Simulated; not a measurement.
# Sn2Sc2Pd4, r2SCAN: a self-consistent calculation at fixed positions

Program: an electronic-structure code (development build), plane waves with its own PAW datasets. The cell is strained, with displaced atoms. It was generated, and needn't be a real material.

## Input

Lengths are in Å, energies in eV and positions fractional. Keys for the starting density, mixing and convergence are left out.

```yaml
crystal:
  lattice:
    - [-3.172744, 6.611138, 3.143741]
    - [3.259043, -0.020184, 3.270409]
    - [3.233127, 3.332894, 0.005732]
  atoms:
    - { symbol: Sn, position: [0.237816, 0.778139, 0.407847] }
    - { symbol: Sn, position: [0.762315, 0.286594, 0.425155] }
    - { symbol: Sc, position: [0.004742, 0.970236, 0.040405] }
    - { symbol: Sc, position: [0.566948, 0.49334, 0.905345] }
    - { symbol: Pd, position: [0.129506, 0.424213, 0.18715] }
    - { symbol: Pd, position: [0.612577, 0.82095, 0.300838] }
    - { symbol: Pd, position: [0.4239, 0.046506, 0.773307] }
    - { symbol: Pd, position: [0.877184, 0.513754, 0.736883] }
kpoints:
  mp_grid: { grid: [3, 5, 5], shift: [0.5, 0.0, 0.0] }
magnetization:
  spin_polarized: false
scf:
  occupations: { method: fermi_dirac, width: 0.0735 }
  lower_state_search: "off"
hamiltonian:
  pseudopotentials: { kind: paw }
  xc: r2scan
basis:
  ecutwfc: 500
```

## Result

- Free energy: -44305.6663 eV per cell, -5538.2083 eV per atom (its zero depends on the PAW datasets)
- Energy extrapolated to zero smearing: -44305.6363 eV per cell
- Valence electrons: 122
- k-points at the start of the run: 38
- Spin: not polarised

Electrons near each atom are the smooth valence density's integral over a sphere (radii in Å: Sn 1.40, Sc 1.40, Pd 1.40). The spheres may overlap, only waves up to 11 Å⁻¹ are summed, and the values aren't ionic charges.

| Atom | Electrons |
|---|---|
| Sn 1 | 12.48 |
| Sn 2 | 12.65 |
| Sc 3 | 9.71 |
| Sc 4 | 9.99 |
| Pd 5 | 17.49 |
| Pd 6 | 17.56 |
| Pd 7 | 17.53 |
| Pd 8 | 17.73 |

Long-wave Fourier components of the smooth valence density, as the integral over the cell of the density times exp(-iG·r), in electrons:

| h k l | d, Å | Re | Im |
|---|---|---|---|
| 1 0 0 | 7.419 | -1.32 | 6.38 |
| 1 0 1 | 4.005 | -2.21 | -14.6 |
| 0 1 0 | 3.950 | -7.59 | 4.60 |
| 0 1 1 | 3.923 | 8.25 | -6.58 |
| 1 -1 0 | 3.808 | -24.0 | -2.42 |
| 1 1 1 | 3.777 | 4.45 | -1.41 |
| 0 0 1 | 3.766 | -1.51 | -5.83 |
| 2 0 0 | 3.709 | 2.81 | -8.28 |
| 2 0 1 | 3.324 | -17.9 | 10.8 |
| 1 1 0 | 3.235 | -14.9 | -16.0 |
| 1 -1 -1 | 3.224 | -16.7 | 5.94 |
| 2 -1 0 | 3.012 | 0.75 | 5.83 |
| 2 1 1 | 2.994 | 3.70 | 8.05 |
| 1 0 -1 | 2.948 | 9.51 | 0.83 |

This state isn't known to be the ground state.
